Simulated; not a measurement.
# TmHg, PBE: a self-consistent calculation at fixed positions

Program: an electronic-structure code (development build), plane waves with its own PAW datasets. The cell is a slab in vacuum. It was generated, and needn't be a real material.

## Input

Lengths are in Å, energies in eV and positions fractional. Keys for the starting density, mixing and convergence are left out.

```yaml
crystal:
  lattice:
    - [3.643392, 0.0, 0.0]
    - [-0.175422, -3.643045, 0.0]
    - [0.0, 0.0, 10.628294]
  atoms:
    - { symbol: Tm, position: [0.536286, 0.417019, 0.245767] }
    - { symbol: Hg, position: [0.988662, 0.911204, 0.082699] }
kpoints:
  mp_grid: { grid: [5, 5, 1], shift: [0.5, 0.0, 0.0] }
magnetization:
  spin_polarized: false
scf:
  occupations: { method: fermi_dirac }
  lower_state_search: "off"
hamiltonian:
  pseudopotentials: { kind: paw }
  xc: pbe
basis:
  ecutwfc: 420
```

## Result

- Free energy: -26724.5699 eV per cell, -13362.2849 eV per atom (its zero depends on the PAW datasets)
- Energy extrapolated to zero smearing: -26724.3800 eV per cell
- Valence electrons: 43
- k-points at the start of the run: 13
- Spin: not polarised

Electrons near each atom are the smooth valence density's integral over a sphere (radii in Å: Tm 1.40, Hg 1.40). The spheres may overlap, only waves up to 11 Å⁻¹ are summed, and the values aren't ionic charges.

| Atom | Electrons |
|---|---|
| Tm 1 | 20.88 |
| Hg 2 | 18.59 |

Long-wave Fourier components of the smooth valence density, as the integral over the cell of the density times exp(-iG·r), in electrons:

| h k l | d, Å | Re | Im |
|---|---|---|---|
| 0 0 1 | 10.628 | 17.3 | -31.6 |
| 0 0 2 | 5.314 | -11.2 | -15.8 |
| 0 1 0 | 3.643 | -2.86 | -1.03 |
| 1 0 0 | 3.639 | -2.56 | 4.95 |
| 0 0 3 | 3.543 | -1.32 | 3.11 |
| 0 1 1 | 3.446 | 4.97 | 14.9 |
| 0 1 -1 | 3.446 | 14.5 | -2.70 |
| 1 0 1 | 3.443 | 15.8 | 10.6 |
| 1 0 -1 | 3.443 | 7.16 | -8.59 |
| 0 1 2 | 3.005 | 24.3 | 2.81 |
| 0 1 -2 | 3.005 | 13.8 | 19.6 |
| 1 0 2 | 3.003 | 22.7 | -13.0 |
| 1 0 -2 | 3.003 | 20.7 | 6.79 |
| 0 0 4 | 2.657 | 9.21 | -8.20 |

This state isn't known to be the ground state. Spin polarisation was switched off, and a magnetic state may lie much lower.
